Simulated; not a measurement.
# Si2TmPd2, a composed functional: a self-consistent calculation at fixed positions

Program: an electronic-structure code (development build), plane waves with its own PAW datasets. The cell is a known structure type with other elements put in, at an estimated volume. It was generated, and needn't be a real material.

## Input

Lengths are in Å, energies in eV and positions fractional. Keys for the starting density, mixing and convergence are left out.

```yaml
crystal:
  lattice:
    - [0.0, 4.023052, 0.0]
    - [4.023052, 0.0, 0.0]
    - [2.011526, 2.011526, -4.868269]
  atoms:
    - { symbol: Si, position: [0.384, 0.384, 0.232] }
    - { symbol: Si, position: [0.616, 0.616, 0.768] }
    - { symbol: Tm, position: [0.0, 0.0, 0.0] }
    - { symbol: Pd, position: [0.75, 0.25, 0.5] }
    - { symbol: Pd, position: [0.25, 0.75, 0.5] }
kpoints:
  mp_grid: { grid: [5, 5, 4], shift: [0.5, 0.5, 0.0] }
magnetization:
  spin_polarized: false
scf:
  occupations: { method: fermi_dirac, width: 0.1387 }
  lower_state_search: "off"
hamiltonian:
  pseudopotentials: { kind: paw }
  xc: { exchange: { rpw86: 0.16, slater: 0.84 }, correlation: lda }
basis:
  ecutwfc: 420
```

## Result

- Free energy: -27742.5960 eV per cell, -5548.5192 eV per atom (its zero depends on the PAW datasets)
- Energy extrapolated to zero smearing: -27742.2639 eV per cell
- Valence electrons: 67
- k-points at the start of the run: 33
- Spin: not polarised

Electrons near each atom are the smooth valence density's integral over a sphere (radii in Å: Si 1.40, Tm 1.40, Pd 1.40). The spheres may overlap, only waves up to 11 Å⁻¹ are summed, and the values aren't ionic charges.

| Atom | Electrons |
|---|---|
| Si 1 | 3.98 |
| Si 2 | 3.98 |
| Tm 3 | 20.92 |
| Pd 4 | 17.73 |
| Pd 5 | 17.73 |

Long-wave Fourier components of the smooth valence density, as its integral over the cell times exp(-iG·r), in electrons:

| h k l | d, Å | Re | Im |
|---|---|---|---|
| 0 0 1 | 4.868 | -10.1 | 0.00 |
| 0 1 0 | 3.718 | 14.9 | 0.00 |
| 0 1 1 | 3.718 | 14.9 | 0.00 |
| 1 0 0 | 3.718 | 14.9 | 0.00 |
| 1 0 1 | 3.718 | 14.9 | 0.00 |
| 1 1 1 | 2.845 | -5.16 | 0.00 |
| 1 -1 0 | 2.845 | -5.16 | 0.00 |
| 0 1 2 | 2.526 | 14.7 | 0.00 |
| 0 1 -1 | 2.526 | 14.7 | 0.00 |
| 1 0 2 | 2.526 | 14.7 | 0.00 |
| 1 0 -1 | 2.526 | 14.7 | 0.00 |
| 1 1 0 | 2.456 | 33.2 | 0.00 |
| 1 1 2 | 2.456 | 33.2 | 0.00 |
| 1 -1 1 | 2.456 | 33.2 | 0.00 |

This state isn't known to be the ground state.
